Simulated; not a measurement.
# Sr2Ga, r2SCAN: a self-consistent calculation at fixed positions

Program: an electronic-structure code (development build), plane waves with its own PAW datasets. The system is an isolated atom, molecule or cluster in a periodic box.

## Input

Lengths are in Å, energies in eV and positions fractional. Keys for the starting density, mixing and convergence are left out.

```yaml
crystal:
  lattice:
    - [13.704571, 0.0, 0.0]
    - [0.0, 11.995458, 0.0]
    - [0.0, 0.0, 10.384528]
  atoms:
    - { symbol: Sr, position: [0.654054499, 0.593212779, 0.543452102] }
    - { symbol: Ga, position: [0.492985716, 0.395235816, 0.456547898] }
    - { symbol: Sr, position: [0.345945501, 0.604764184, 0.537553606] }
kpoints:
  mp_grid: { grid: [1, 1, 1], shift: [0.0, 0.0, 0.0] }
magnetization:
  spin_polarized: false
scf:
  occupations: { method: methfessel_paxton, width: 0.0415 }
  lower_state_search: "off"
hamiltonian:
  pseudopotentials: { kind: paw }
  xc: r2scan
basis:
  ecutwfc: 500
```

## Result

- Free energy: -10895.7821 eV per cell, -3631.9274 eV per atom (its zero depends on the PAW datasets)
- Energy extrapolated to zero smearing: -10895.7792 eV per cell
- Valence electrons: 33
- k-points at the start of the run: 1
- Spin: not polarised

Electrons near each atom are the smooth valence density's integral over a sphere (radii in Å: Sr 1.40, Ga 1.40). The spheres may overlap, only waves up to 11 Å⁻¹ are summed, and the values aren't ionic charges.

| Atom | Electrons |
|---|---|
| Sr 1 | 7.90 |
| Ga 2 | 11.60 |
| Sr 3 | 7.90 |

Long-wave Fourier components of the smooth valence density, as its integral over the cell times exp(-iG·r), in electrons:

| h k l | d, Å | Re | Im |
|---|---|---|---|
| 1 0 0 | 13.705 | -23.7 | -0.57 |
| 0 1 0 | 11.995 | -25.1 | 2.78 |
| 0 0 1 | 10.384 | -29.6 | 1.09 |
| 1 1 0 | 9.026 | 18.2 | 1.98 |
| 1 -1 0 | 9.026 | 18.0 | -1.68 |
| 1 0 1 | 8.277 | 21.0 | 1.46 |
| 1 0 -1 | 8.277 | 21.8 | -0.28 |
| 0 1 1 | 7.851 | 18.2 | -2.97 |
| 0 1 -1 | 7.851 | 27.1 | -1.45 |
| 2 0 0 | 6.852 | 6.56 | 1.05 |
| 1 1 1 | 6.812 | -12.9 | -2.73 |
| 1 1 -1 | 6.812 | -20.1 | -1.42 |
| 1 -1 1 | 6.812 | -19.2 | 0.95 |
| 1 -1 -1 | 6.812 | -13.5 | 2.43 |

This state isn't known to be the ground state.
